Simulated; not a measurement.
# MoS2, r2SCAN with spin-orbit coupling: a self-consistent calculation at fixed positions

Program: an electronic-structure code (development build), plane waves with its own PAW datasets. The cell is strained, with displaced atoms. It was generated, and needn't be a real material.

## Input

Lengths are in Å, energies in eV and positions fractional. Keys for the starting density, mixing and convergence are left out.

```yaml
crystal:
  lattice:
    - [1.560088, 2.725545, -0.031853]
    - [-1.548034, 2.718586, 0.013532]
    - [-1.640381, 0.883286, 6.1844]
  atoms:
    - { symbol: Mo, position: [0.052173, 0.912523, 0.985198], spin: 2, spin_axis: [-0.25397, 0.13675, 0.9575] }
    - { symbol: S, position: [0.201074, 0.537427, 0.751587] }
    - { symbol: S, position: [0.440582, 0.121403, 0.27868] }
kpoints:
  mp_grid: { grid: [7, 7, 3], shift: [0.0, 0.5, 0.0] }
magnetization:
  noncollinear: true
  spin_orbit: true
scf:
  occupations: { method: fermi_dirac, width: 0.1061 }
hamiltonian:
  pseudopotentials: { kind: paw_fr }
  xc: r2scan
basis:
  ecutwfc: 500
```

## Result

- Free energy: -6774.1755 eV per cell, -2258.0585 eV per atom (its zero depends on the PAW datasets)
- Energy extrapolated to zero smearing: -6774.1738 eV per cell
- Valence electrons: 26
- k-points at the start of the run: 147
- Spin: spinor wavefunctions, with every site's spin moment under 0.01 μB

Electrons near each atom are the smooth valence density's integral over a sphere (radii in Å: Mo 1.40, S 1.32). The spheres may overlap, only waves up to 11 Å⁻¹ are summed, and the values aren't ionic charges.

| Atom | Electrons |
|---|---|
| Mo 1 | 13.08 |
| S 2 | 5.82 |
| S 3 | 5.30 |

Long-wave Fourier components of the smooth valence density, as its integral over the cell times exp(-iG·r), in electrons:

| h k l | d, Å | Re | Im |
|---|---|---|---|
| 0 0 1 | 6.163 | 11.0 | 1.17 |
| 0 0 2 | 3.081 | 2.51 | 2.50 |
| 1 1 0 | 2.696 | 4.56 | 4.46 |
| 0 1 1 | 2.674 | 3.17 | 0.79 |
| 1 0 0 | 2.664 | 5.10 | -4.93 |
| 1 0 -1 | 2.615 | 5.10 | -5.02 |
| 1 1 1 | 2.607 | 5.25 | 3.59 |
| 0 1 0 | 2.571 | 4.91 | 2.51 |
| 1 1 -1 | 2.352 | 6.80 | -0.59 |
| 0 1 2 | 2.350 | 4.90 | 4.77 |
| 1 0 1 | 2.305 | 6.45 | 0.50 |
| 1 0 -2 | 2.213 | 4.94 | -0.59 |
| 1 1 2 | 2.185 | 5.48 | 0.06 |
| 0 1 -1 | 2.155 | 5.28 | 4.21 |

This state isn't known to be the ground state.
